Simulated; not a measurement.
# Nb3FeO, PBE: a self-consistent calculation at fixed positions

Program: an electronic-structure code (development build), plane waves with its own PAW datasets. The cell is a known structure type with other elements put in, at an estimated volume. It was generated, and needn't be a real material.

## Input

Lengths are in Å, energies in eV and positions fractional. Keys for the starting density, mixing and convergence are left out.

```yaml
crystal:
  lattice:
    - [4.24589572, 0.0, 0.0]
    - [0.0, 4.24589572, 0.0]
    - [0.0, 0.0, 4.24589572]
  atoms:
    - { symbol: Nb, position: [0.5, 0.0, 0.0], spin: 1, spin_axis: [0.0, 0.0, 1.0] }
    - { symbol: Nb, position: [0.0, 0.5, 0.0], spin: -1, spin_axis: [0.0, 0.0, 1.0] }
    - { symbol: Nb, position: [0.0, 0.0, 0.5], spin: 1, spin_axis: [0.0, 0.0, 1.0] }
    - { symbol: Fe, position: [0.5, 0.5, 0.5], spin: -4, spin_axis: [0.0, 0.0, 1.0] }
    - { symbol: O, position: [0.0, 0.0, 0.0] }
kpoints:
  mp_grid: { grid: [4, 4, 4], shift: [0.5, 0.5, 0.5] }
magnetization:
  noncollinear: true
  spin_orbit: false
scf:
  occupations: { method: gaussian, width: 0.0101 }
hamiltonian:
  pseudopotentials: { kind: paw }
  xc: pbe
basis:
  ecutwfc: 420
```

## Result

- Free energy: -18704.9198 eV per cell, -3740.9840 eV per atom (its zero depends on the PAW datasets)
- Energy extrapolated to zero smearing: -18704.9197 eV per cell
- Valence electrons: 61
- k-points at the start of the run: 6
- Spin: spinor wavefunctions
- Total spin moment of the cell: about (0.0, 0.0, -2.8) μB

Electrons near each atom are the smooth valence density's integral over a sphere (radii in Å: Nb 1.40, Fe 1.40, O 0.95). The spheres may overlap, only waves up to 11 Å⁻¹ are summed, and the values aren't ionic charges. The spin moments are the program's own, under a smooth weight round each atom that overlaps its neighbours', so an atom can show some of a neighbour's spin and they needn't add up to the total.

| Atom | Electrons | Spin moment (x, y, z), μB |
|---|---|---|
| Nb 1 | 11.47 | 0.00, 0.00, -0.04 |
| Nb 2 | 11.47 | 0.00, 0.00, -0.04 |
| Nb 3 | 11.47 | 0.00, 0.00, -0.04 |
| Fe 4 | 15.36 | 0.00, 0.00, -2.47 |
| O 5 | 5.90 | 0.00, 0.00, -0.03 |

Long-wave Fourier components of the smooth valence density, as its integral over the cell times exp(-iG·r), in electrons:

| h k l | d, Å | Re | Im |
|---|---|---|---|
| 0 0 1 | 4.246 | 0.75 | 0.00 |
| 0 1 0 | 4.246 | 0.75 | 0.00 |
| 1 0 0 | 4.246 | 0.75 | 0.00 |
| 0 1 1 | 3.002 | 8.84 | 0.00 |
| 0 1 -1 | 3.002 | 8.84 | 0.00 |
| 1 0 1 | 3.002 | 8.84 | 0.00 |
| 1 0 -1 | 3.002 | 8.84 | 0.00 |
| 1 1 0 | 3.002 | 8.84 | 0.00 |
| 1 -1 0 | 3.002 | 8.84 | 0.00 |
| 1 1 1 | 2.451 | -21.8 | 0.00 |
| 1 1 -1 | 2.451 | -21.8 | 0.00 |
| 1 -1 1 | 2.451 | -21.8 | 0.00 |
| 1 -1 -1 | 2.451 | -21.8 | 0.00 |
| 0 0 2 | 2.123 | 24.5 | 0.00 |

This state isn't known to be the ground state.
